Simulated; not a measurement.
# Pt4, r2SCAN: a self-consistent calculation at fixed positions

Program: an electronic-structure code (development build), plane waves with its own PAW datasets. The cell is a slab in vacuum. It was generated, and needn't be a real material.

## Input

Lengths are in Å, energies in eV and positions fractional. Keys for the starting density, mixing and convergence are left out.

```yaml
crystal:
  lattice:
    - [3.055275, 0.0, 0.0]
    - [-0.105199, -4.713278, 0.0]
    - [0.0, 0.0, 20.27011577]
  atoms:
    - { symbol: Pt, position: [0.538479, 0.263806, 0.41933653] }
    - { symbol: Pt, position: [0.914436, 0.229457, 0.53163192] }
    - { symbol: Pt, position: [0.921243, 0.698296, 0.47381225] }
    - { symbol: Pt, position: [0.568628, 0.726887, 0.58066347] }
kpoints:
  mp_grid: { grid: [6, 4, 1], shift: [0.0, 0.5, 0.0] }
magnetization:
  spin_polarized: false
scf:
  occupations: { method: fermi_dirac }
  lower_state_search: "off"
hamiltonian:
  pseudopotentials: { kind: paw }
  xc: r2scan
efield:
  axis: 3
  dipole_correction: true
  amplitude: 0.117
basis:
  ecutwfc: 500
```

## Result

- Free energy: -50141.9928 eV per cell, -12535.4982 eV per atom (its zero depends on the PAW datasets)
- Energy extrapolated to zero smearing: -50141.8743 eV per cell
- Valence electrons: 72
- k-points at the start of the run: 12
- Spin: not polarised

Electrons near each atom are the smooth valence density's integral over a sphere (radii in Å: Pt 1.40). The spheres may overlap, only waves up to 11 Å⁻¹ are summed, and the values aren't ionic charges.

| Atom | Electrons |
|---|---|
| Pt 1 | 16.78 |
| Pt 2 | 16.91 |
| Pt 3 | 17.00 |
| Pt 4 | 16.83 |

Long-wave Fourier components of the smooth valence density, as its integral over the cell times exp(-iG·r), in electrons:

| h k l | d, Å | Re | Im |
|---|---|---|---|
| 0 0 1 | 20.270 | -66.0 | 0.58 |
| 0 0 2 | 10.135 | 50.1 | -1.08 |
| 0 0 3 | 6.757 | -29.2 | 1.42 |
| 0 0 4 | 5.067 | 9.12 | -1.54 |
| 0 1 0 | 4.713 | -6.12 | -0.78 |
| 0 1 1 | 4.591 | -3.09 | 1.38 |
| 0 1 -1 | 4.591 | 14.3 | -0.08 |
| 0 1 2 | 4.274 | 9.47 | -1.77 |
| 0 1 -2 | 4.274 | -18.0 | 1.16 |
| 0 0 5 | 4.054 | 5.58 | 1.44 |
| 0 1 3 | 3.866 | -10.4 | 2.01 |
| 0 1 -3 | 3.866 | 15.3 | -2.38 |
| 0 1 4 | 3.451 | 5.48 | -2.15 |
| 0 1 -4 | 3.451 | -6.94 | 3.58 |

This state isn't known to be the ground state.
